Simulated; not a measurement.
# Ti2N2Cl2, PBE +U: a self-consistent calculation at fixed positions

Program: an electronic-structure code (development build), plane waves with its own PAW datasets. The cell is a known structure type with other elements put in, at an estimated volume. It was generated, and needn't be a real material.

## Input

Lengths are in Å, energies in eV and positions fractional. Keys for the starting density, mixing and convergence are left out.

```yaml
crystal:
  lattice:
    - [3.69218249, 0.0, 0.0]
    - [0.0, 3.39969411, 0.0]
    - [0.0, 0.0, 8.31545462]
  atoms:
    - { symbol: Ti, position: [0.25, 0.75, 0.1108] }
    - { symbol: Ti, position: [0.75, 0.25, 0.8892] }
    - { symbol: "N", position: [0.25, 0.25, 0.945] }
    - { symbol: "N", position: [0.75, 0.75, 0.055] }
    - { symbol: Cl, position: [0.25, 0.25, 0.328] }
    - { symbol: Cl, position: [0.75, 0.75, 0.672] }
kpoints:
  mp_grid: { grid: [5, 5, 2], shift: [0.5, 0.5, 0.5] }
magnetization:
  spin_polarized: false
scf:
  occupations: { method: fermi_dirac, width: 0.0253 }
hamiltonian:
  pseudopotentials: { kind: paw }
  xc: pbe
  hubbard:
    projectors: all-electron-ortho-atomic
    sites:
      - { species: Ti, l: d, u_eff: 2.53 }
      - { species: "N", l: p, u_eff: 0.0 }
    v: [{ species: [Ti, "N"], l: [d, p], v: 1.24, r_cut: 2.284 }]
basis:
  ecutwfc: 420
```

## Result

- Free energy: -7933.0017 eV per cell, -1322.1670 eV per atom (its zero depends on the PAW datasets)
- Energy extrapolated to zero smearing: -7933.0017 eV per cell
- Valence electrons: 48
- k-points at the start of the run: 9
- Spin: not polarised

Electrons near each atom are the smooth valence density's integral over a sphere (radii in Å: Ti 1.40, N 1.02, Cl 1.28). The spheres may overlap, only waves up to 11 Å⁻¹ are summed, and the values aren't ionic charges.

| Atom | Electrons |
|---|---|
| Ti 1 | 11.47 |
| Ti 2 | 11.47 |
| N 3 | 5.01 |
| N 4 | 5.01 |
| Cl 5 | 6.24 |
| Cl 6 | 6.24 |

Long-wave Fourier components of the smooth valence density, as its integral over the cell times exp(-iG·r), in electrons:

| h k l | d, Å | Re | Im |
|---|---|---|---|
| 0 0 1 | 8.316 | 19.8 | 0.00 |
| 0 0 2 | 4.158 | 4.17 | 0.00 |
| 1 0 1 | 3.374 | -14.5 | 0.00 |
| 1 0 -1 | 3.374 | 14.5 | 0.00 |
| 0 1 1 | 3.147 | 5.26 | 0.00 |
| 0 1 -1 | 3.147 | -5.26 | 0.00 |
| 0 0 3 | 2.772 | 2.91 | 0.00 |
| 1 0 2 | 2.761 | -4.02 | 0.00 |
| 1 0 -2 | 2.761 | 4.02 | 0.00 |
| 0 1 2 | 2.632 | 21.3 | 0.00 |
| 0 1 -2 | 2.632 | -21.3 | 0.00 |
| 1 1 0 | 2.501 | 1.27 | 0.00 |
| 1 -1 0 | 2.501 | -1.27 | 0.00 |
| 1 1 1 | 2.395 | 5.94 | 0.00 |

This state isn't known to be the ground state.
